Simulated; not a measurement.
# Te, RPBE: a self-consistent calculation at fixed positions

Program: an electronic-structure code (development build), plane waves with its own PAW datasets. The system is an isolated atom, molecule or cluster in a periodic box.

## Input

Lengths are in Å, energies in eV and positions fractional. Keys for the starting density, mixing and convergence are left out.

```yaml
crystal:
  lattice:
    - [10.887861, 0.0, 0.0]
    - [0.0, 8.726611, 0.0]
    - [0.0, 0.0, 8.756148]
  atoms:
    - { symbol: Te, position: [0.432754, 0.694727, 0.40078] }
kpoints:
  mp_grid: { grid: [1, 1, 1], shift: [0.0, 0.0, 0.0] }
magnetization:
  spin_polarized: false
scf:
  occupations: { method: cold, width: 0.0434 }
  lower_state_search: "off"
hamiltonian:
  pseudopotentials: { kind: paw }
  xc: rpbe
basis:
  ecutwfc: 420
```

## Result

- Free energy: -6986.0636 eV per cell, -6986.0636 eV per atom (its zero depends on the PAW datasets)
- Energy extrapolated to zero smearing: -6986.0529 eV per cell
- Valence electrons: 16
- k-points at the start of the run: 1
- Spin: not polarised

Electrons near each atom are the smooth valence density's integral over a sphere (radii in Å: Te 1.40). The spheres may overlap, only waves up to 11 Å⁻¹ are summed, and the values aren't ionic charges.

| Atom | Electrons |
|---|---|
| Te 1 | 13.81 |

Long-wave Fourier components of the smooth valence density, as its integral over the cell times exp(-iG·r), in electrons:

| h k l | d, Å | Re | Im |
|---|---|---|---|
| 1 0 0 | 10.888 | -13.9 | -6.23 |
| 0 0 1 | 8.756 | -12.0 | -8.64 |
| 0 1 0 | 8.727 | -5.03 | 13.9 |
| 1 0 1 | 6.823 | 7.06 | 12.2 |
| 1 0 -1 | 6.823 | 13.8 | -2.81 |
| 1 1 0 | 6.809 | 9.81 | -10.1 |
| 1 -1 0 | 6.809 | -1.06 | 14.0 |
| 0 1 1 | 6.181 | 11.3 | -7.76 |
| 0 1 -1 | 6.181 | -3.75 | -13.2 |
| 2 0 0 | 5.444 | 8.76 | 9.86 |
| 1 1 1 | 5.375 | -12.9 | 2.32 |
| 1 1 -1 | 5.375 | -1.92 | 13.0 |
| 1 -1 1 | 5.375 | 8.45 | -10.1 |
| 1 -1 -1 | 5.375 | -6.84 | -11.2 |

This state isn't known to be the ground state.
